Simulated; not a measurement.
# F2K2O2Pd, PBE with spin-orbit coupling: a self-consistent calculation at fixed positions

Program: an electronic-structure code (development build), plane waves with its own PAW datasets. The cell is a known structure type with other elements put in, at an estimated volume. It was generated, and needn't be a real material.

## Input

Lengths are in Å, energies in eV and positions fractional. Keys for the starting density, mixing and convergence are left out.

```yaml
crystal:
  lattice:
    - [0.0, 4.194878, 0.0]
    - [4.194878, 0.0, 0.0]
    - [2.097439, 2.097439, -7.116386]
  atoms:
    - { symbol: F, position: [0.75, 0.25, 0.5] }
    - { symbol: F, position: [0.25, 0.75, 0.5] }
    - { symbol: K, position: [0.3652, 0.3652, 0.2696] }
    - { symbol: K, position: [0.6348, 0.6348, 0.7304] }
    - { symbol: O, position: [0.5, 0.0, 0.0] }
    - { symbol: O, position: [0.0, 0.5, 0.0] }
    - { symbol: Pd, position: [0.0, 0.0, 0.0], spin: 1, spin_axis: [0.27205, 0.27205, -0.92303] }
kpoints:
  mp_grid: { grid: [5, 5, 3], shift: [0.5, 0.5, 0.0] }
magnetization:
  noncollinear: true
  spin_orbit: true
scf:
  occupations: { method: fermi_dirac }
hamiltonian:
  pseudopotentials: { kind: paw_fr }
  xc: pbe
basis:
  ecutwfc: 420
```

## Result

- Free energy: -12800.0505 eV per cell, -1828.5786 eV per atom (its zero depends on the PAW datasets)
- Energy extrapolated to zero smearing: -12799.9534 eV per cell
- Valence electrons: 62
- k-points at the start of the run: 24
- Spin: spinor wavefunctions
- Total spin moment of the cell: about (0.0, 0.0, -2.3) μB

Electrons near each atom are the smooth valence density's integral over a sphere (radii in Å: F 0.96, K 1.40, O 0.95, Pd 1.40). The spheres may overlap, only waves up to 11 Å⁻¹ are summed, and the values aren't ionic charges. The spin moments are the program's own, under a smooth weight round each atom that overlaps its neighbours', so an atom can show some of a neighbour's spin and they needn't add up to the total.

| Atom | Electrons | Spin moment (x, y, z), μB |
|---|---|---|
| F 1 | 6.56 | 0.00, 0.00, -0.29 |
| F 2 | 6.56 | 0.00, 0.00, -0.29 |
| K 3 | 7.87 | 0.00, 0.00, -0.01 |
| K 4 | 7.87 | 0.00, 0.00, -0.01 |
| O 5 | 5.46 | 0.00, 0.00, -0.52 |
| O 6 | 5.46 | 0.00, 0.00, -0.52 |
| Pd 7 | 17.08 | 0.00, 0.00, -0.56 |

Long-wave Fourier components of the smooth valence density, as its integral over the cell times exp(-iG·r), in electrons:

| h k l | d, Å | Re | Im |
|---|---|---|---|
| 0 0 1 | 7.116 | 12.2 | 0.00 |
| 0 1 0 | 4.024 | 5.32 | 0.00 |
| 0 1 1 | 4.024 | 5.32 | 0.00 |
| 1 0 0 | 4.024 | 5.32 | 0.00 |
| 1 0 1 | 4.024 | 5.32 | 0.00 |
| 0 0 2 | 3.558 | 23.2 | 0.00 |
| 0 1 2 | 3.143 | 20.5 | 0.00 |
| 0 1 -1 | 3.143 | 20.5 | 0.00 |
| 1 0 2 | 3.143 | 20.5 | 0.00 |
| 1 0 -1 | 3.143 | 20.5 | 0.00 |
| 1 1 1 | 2.966 | 1.76 | 0.00 |
| 1 -1 0 | 2.966 | 1.76 | 0.00 |
| 1 1 0 | 2.738 | 11.7 | 0.00 |
| 1 1 2 | 2.738 | 11.7 | 0.00 |

This state isn't known to be the ground state.
